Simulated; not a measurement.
# Co12S8Sn8, r2SCAN: a self-consistent calculation at fixed positions

Program: an electronic-structure code (development build), plane waves with its own PAW datasets. The cell is a crystal's, with a point defect. It was generated, and needn't be a real material.

## Input

Lengths are in Å, energies in eV and positions fractional. Keys for the starting density, mixing and convergence are left out.

```yaml
crystal:
  lattice:
    - [5.454461, 6.341251, 4.212457]
    - [-5.297402, 6.138195, 4.307232]
    - [-0.097322, -3.149442, 4.301671]
  atoms:
    - { symbol: Co, position: [0.023408, 0.991446, 0.524801] }
    - { symbol: Co, position: [0.0303, 0.48814, 0.023734] }
    - { symbol: Co, position: [0.520973, 0.030177, 0.977607] }
    - { symbol: Co, position: [0.502678, 0.499183, 0.490361] }
    - { symbol: Co, position: [0.23268, 0.003968, 0.275936] }
    - { symbol: Co, position: [0.238585, 0.509353, 0.734312] }
    - { symbol: Co, position: [0.768167, 0.0183, 0.726329] }
    - { symbol: Co, position: [0.728532, 0.482111, 0.273] }
    - { symbol: Co, position: [0.017743, 0.255354, 0.255603] }
    - { symbol: S, position: [0.005372, 0.753393, 0.786919] }
    - { symbol: Co, position: [0.49315, 0.241014, 0.736747] }
    - { symbol: Co, position: [0.451156, 0.773351, 0.257659] }
    - { symbol: S, position: [0.146595, 0.10937, 0.551594] }
    - { symbol: S, position: [0.14111, 0.619146, 0.096197] }
    - { symbol: Co, position: [0.636317, 0.155005, 0.094836] }
    - { symbol: S, position: [0.666698, 0.625818, 0.559399] }
    - { symbol: S, position: [0.336492, 0.364563, 0.4296] }
    - { symbol: S, position: [0.365057, 0.85516, 0.96905] }
    - { symbol: S, position: [0.841197, 0.36715, 0.940745] }
    - { symbol: S, position: [0.883807, 0.857379, 0.452929] }
    - { symbol: Sn, position: [0.271447, 0.233754, 0.022434] }
    - { symbol: Sn, position: [0.242824, 0.744401, 0.502532] }
    - { symbol: Sn, position: [0.753762, 0.245599, 0.44627] }
    - { symbol: Sn, position: [0.747217, 0.73772, 0.036916] }
    - { symbol: Sn, position: [0.01106, 0.014925, 0.029509] }
    - { symbol: Sn, position: [0.028299, 0.470221, 0.476167] }
    - { symbol: Sn, position: [0.476735, 0.022263, 0.51977] }
    - { symbol: Sn, position: [0.514232, 0.500559, 0.9964] }
kpoints:
  mp_grid: { grid: [2, 2, 4], shift: [0.5, 0.5, 0.0] }
magnetization:
  spin_polarized: false
scf:
  occupations: { method: fermi_dirac }
  lower_state_search: "off"
hamiltonian:
  pseudopotentials: { kind: paw }
  xc: r2scan
basis:
  ecutwfc: 500
```

## Result

- Free energy: -117125.0666 eV per cell, -4183.0381 eV per atom (its zero depends on the PAW datasets)
- Energy extrapolated to zero smearing: -117124.7487 eV per cell
- Valence electrons: 364
- k-points at the start of the run: 8
- Spin: not polarised

Electrons near each atom are the smooth valence density's integral over a sphere (radii in Å: Co 1.39, S 1.32, Sn 1.40). The spheres may overlap, only waves up to 11 Å⁻¹ are summed, and the values aren't ionic charges.

| Atom | Electrons |
|---|---|
| Co 1 | 17.98 |
| Co 2 | 17.59 |
| Co 3 | 17.53 |
| Co 4 | 17.01 |
| Co 5 | 17.99 |
| Co 6 | 17.19 |
| Co 7 | 16.91 |
| Co 8 | 17.67 |
| Co 9 | 17.41 |
| S 10 | 5.70 |
| Co 11 | 17.21 |
| Co 12 | 17.67 |
| S 13 | 6.77 |
| S 14 | 6.13 |
| Co 15 | 17.28 |
| S 16 | 5.65 |
| S 17 | 5.67 |
| S 18 | 6.26 |
| S 19 | 5.47 |
| S 20 | 5.81 |
| Sn 21 | 12.37 |
| Sn 22 | 12.41 |
| Sn 23 | 12.48 |
| Sn 24 | 12.11 |
| Sn 25 | 12.37 |
| Sn 26 | 12.44 |
| Sn 27 | 12.37 |
| Sn 28 | 12.30 |

Long-wave Fourier components of the smooth valence density, as its integral over the cell times exp(-iG·r), in electrons:

| h k l | d, Å | Re | Im |
|---|---|---|---|
| 1 0 0 | 8.838 | -15.2 | -6.64 |
| 0 1 0 | 8.674 | 7.99 | -32.1 |
| 1 1 0 | 7.550 | 11.7 | 2.11 |
| 1 -1 0 | 5.372 | -15.3 | 2.42 |
| 0 0 1 | 5.326 | -1.81 | -28.2 |
| 1 0 -1 | 4.663 | -9.84 | 22.2 |
| 2 1 0 | 4.593 | -12.6 | -7.53 |
| 0 1 1 | 4.560 | 3.81 | -4.33 |
| 1 2 0 | 4.524 | 24.6 | 13.4 |
| 0 1 -1 | 4.518 | 1.70 | -12.4 |
| 1 0 1 | 4.467 | -6.49 | 2.13 |
| 1 1 -1 | 4.420 | 37.0 | 17.2 |
| 2 0 0 | 4.419 | 33.5 | -26.3 |
| 0 2 0 | 4.337 | 59.6 | -16.1 |

This state isn't known to be the ground state.
